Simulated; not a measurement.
# Cs2Ag2Cl6, r2SCAN: a self-consistent calculation at fixed positions

Program: an electronic-structure code (development build), plane waves with its own PAW datasets. The cell is a known structure type with other elements put in, then strained and with its atoms displaced. It was generated, and needn't be a real material.

## Input

Lengths are in Å, energies in eV and positions fractional. Keys for the starting density, mixing and convergence are left out.

```yaml
crystal:
  lattice:
    - [-0.050409, 5.016281, 5.189401]
    - [5.20171, 0.065178, 5.073814]
    - [5.352324, 5.051307, -0.085435]
  atoms:
    - { symbol: Cs, position: [0.242156, 0.256351, 0.247648] }
    - { symbol: Cs, position: [0.746698, 0.744757, 0.752346] }
    - { symbol: Ag, position: [0.992062, 0.99954, 0.002862] }
    - { symbol: Ag, position: [0.499289, 0.500435, 0.50016] }
    - { symbol: Cl, position: [0.756718, 0.246135, 0.239804] }
    - { symbol: Cl, position: [0.23924, 0.759003, 0.241529] }
    - { symbol: Cl, position: [0.236379, 0.75991, 0.758128] }
    - { symbol: Cl, position: [0.766684, 0.233965, 0.763681] }
    - { symbol: Cl, position: [0.240593, 0.251637, 0.765935] }
    - { symbol: Cl, position: [0.758027, 0.767337, 0.235653] }
kpoints:
  mp_grid: { grid: [3, 3, 3], shift: [0.0, 0.5, 0.0] }
magnetization:
  spin_polarized: false
scf:
  occupations: { method: fermi_dirac }
  lower_state_search: "off"
hamiltonian:
  pseudopotentials: { kind: paw }
  xc: r2scan
basis:
  ecutwfc: 500
```

## Result

- Free energy: -33093.8898 eV per cell, -3309.3890 eV per atom (its zero depends on the PAW datasets)
- Energy extrapolated to zero smearing: -33093.8414 eV per cell
- Valence electrons: 98
- k-points at the start of the run: 14
- Spin: not polarised

Electrons near each atom are the smooth valence density's integral over a sphere (radii in Å: Cs 1.40, Ag 1.40, Cl 1.28). The spheres may overlap, only waves up to 11 Å⁻¹ are summed, and the values aren't ionic charges.

| Atom | Electrons |
|---|---|
| Cs 1 | 6.68 |
| Cs 2 | 6.68 |
| Ag 3 | 18.09 |
| Ag 4 | 17.81 |
| Cl 5 | 6.20 |
| Cl 6 | 6.22 |
| Cl 7 | 6.19 |
| Cl 8 | 6.25 |
| Cl 9 | 6.19 |
| Cl 10 | 6.22 |

Long-wave Fourier components of the smooth valence density, as its integral over the cell times exp(-iG·r), in electrons:

| h k l | d, Å | Re | Im |
|---|---|---|---|
| 0 0 1 | 6.052 | 2.82 | -0.29 |
| 1 0 0 | 5.998 | 2.57 | 0.74 |
| 1 1 1 | 5.928 | 1.51 | 0.54 |
| 0 1 0 | 5.827 | 1.51 | 0.07 |
| 0 1 1 | 5.298 | 31.8 | -0.79 |
| 1 1 0 | 5.171 | 31.7 | 1.20 |
| 1 0 1 | 5.000 | 31.6 | 0.85 |
| 1 0 -1 | 3.774 | 28.2 | 1.12 |
| 1 1 2 | 3.673 | 27.8 | 0.05 |
| 1 2 1 | 3.632 | 27.6 | 1.96 |
| 2 1 1 | 3.607 | 27.5 | 2.84 |
| 1 -1 0 | 3.602 | 27.5 | 1.63 |
| 0 1 -1 | 3.583 | 27.5 | 0.16 |
| 0 1 2 | 3.221 | 0.30 | -0.44 |

This state isn't known to be the ground state.
